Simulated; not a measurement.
# Mg4Sr4Sn4, r2SCAN: a self-consistent calculation at fixed positions

Program: an electronic-structure code (development build), plane waves with its own PAW datasets. The cell is a crystal's, with a point defect. It was generated, and needn't be a real material.

## Input

Lengths are in Å, energies in eV and positions fractional. Keys for the starting density, mixing and convergence are left out.

```yaml
crystal:
  lattice:
    - [8.183299, -0.019879, 0.01539]
    - [-0.011957, 4.896751, 0.005862]
    - [0.016463, 0.010426, 8.760413]
  atoms:
    - { symbol: Mg, position: [0.633876, 0.249726, 0.057829] }
    - { symbol: Mg, position: [0.846859, 0.770985, 0.578652] }
    - { symbol: Mg, position: [0.161037, 0.235575, 0.416974] }
    - { symbol: Mg, position: [0.348409, 0.766755, 0.929517] }
    - { symbol: Sr, position: [0.26853, 0.255866, 0.119564] }
    - { symbol: Sn, position: [0.209631, 0.768798, 0.585317] }
    - { symbol: Sn, position: [0.766443, 0.279787, 0.399913] }
    - { symbol: Sn, position: [0.705089, 0.746041, 0.913761] }
    - { symbol: Sr, position: [0.521787, 0.260718, 0.6893] }
    - { symbol: Sn, position: [0.004615, 0.781079, 0.187111] }
    - { symbol: Sr, position: [0.01934, 0.234276, 0.797949] }
    - { symbol: Sr, position: [0.475169, 0.735143, 0.30291] }
kpoints:
  mp_grid: { grid: [3, 4, 2], shift: [0.0, 0.0, 0.0] }
magnetization:
  spin_polarized: false
scf:
  occupations: { method: fermi_dirac, width: 0.1168 }
  lower_state_search: "off"
hamiltonian:
  pseudopotentials: { kind: paw }
  xc: r2scan
basis:
  ecutwfc: 500
```

## Result

- Free energy: -46081.8878 eV per cell, -3840.1573 eV per atom (its zero depends on the PAW datasets)
- Energy extrapolated to zero smearing: -46081.7181 eV per cell
- Valence electrons: 136
- k-points at the start of the run: 14
- Spin: not polarised

Electrons near each atom are the smooth valence density's integral over a sphere (radii in Å: Mg 1.40, Sr 1.40, Sn 1.40). The spheres may overlap, only waves up to 11 Å⁻¹ are summed, and the values aren't ionic charges.

| Atom | Electrons |
|---|---|
| Mg 1 | 8.94 |
| Mg 2 | 8.85 |
| Mg 3 | 8.95 |
| Mg 4 | 8.95 |
| Sr 5 | 8.24 |
| Sn 6 | 12.35 |
| Sn 7 | 12.25 |
| Sn 8 | 12.32 |
| Sr 9 | 8.04 |
| Sn 10 | 12.11 |
| Sr 11 | 8.02 |
| Sr 12 | 8.07 |

Long-wave Fourier components of the smooth valence density, as the integral over the cell of the density times exp(-iG·r), in electrons:

| h k l | d, Å | Re | Im |
|---|---|---|---|
| 0 0 1 | 8.760 | -1.79 | -3.58 |
| 1 0 0 | 8.183 | 2.80 | 1.47 |
| 1 0 1 | 5.991 | -15.2 | -0.03 |
| 1 0 -1 | 5.969 | -12.0 | 7.76 |
| 0 1 0 | 4.897 | 3.24 | 8.19 |
| 0 0 2 | 4.380 | 11.1 | 0.48 |
| 0 1 1 | 4.279 | -7.24 | 6.94 |
| 0 1 -1 | 4.270 | 8.57 | 4.49 |
| 1 -1 0 | 4.211 | -0.13 | -8.15 |
| 1 1 0 | 4.193 | 8.84 | 0.74 |
| 2 0 0 | 4.092 | -15.5 | -8.87 |
| 1 0 2 | 3.868 | -15.9 | -2.57 |
| 1 0 -2 | 3.856 | 5.69 | 10.4 |
| 1 -1 -1 | 3.795 | 9.31 | 1.74 |

This state isn't known to be the ground state.
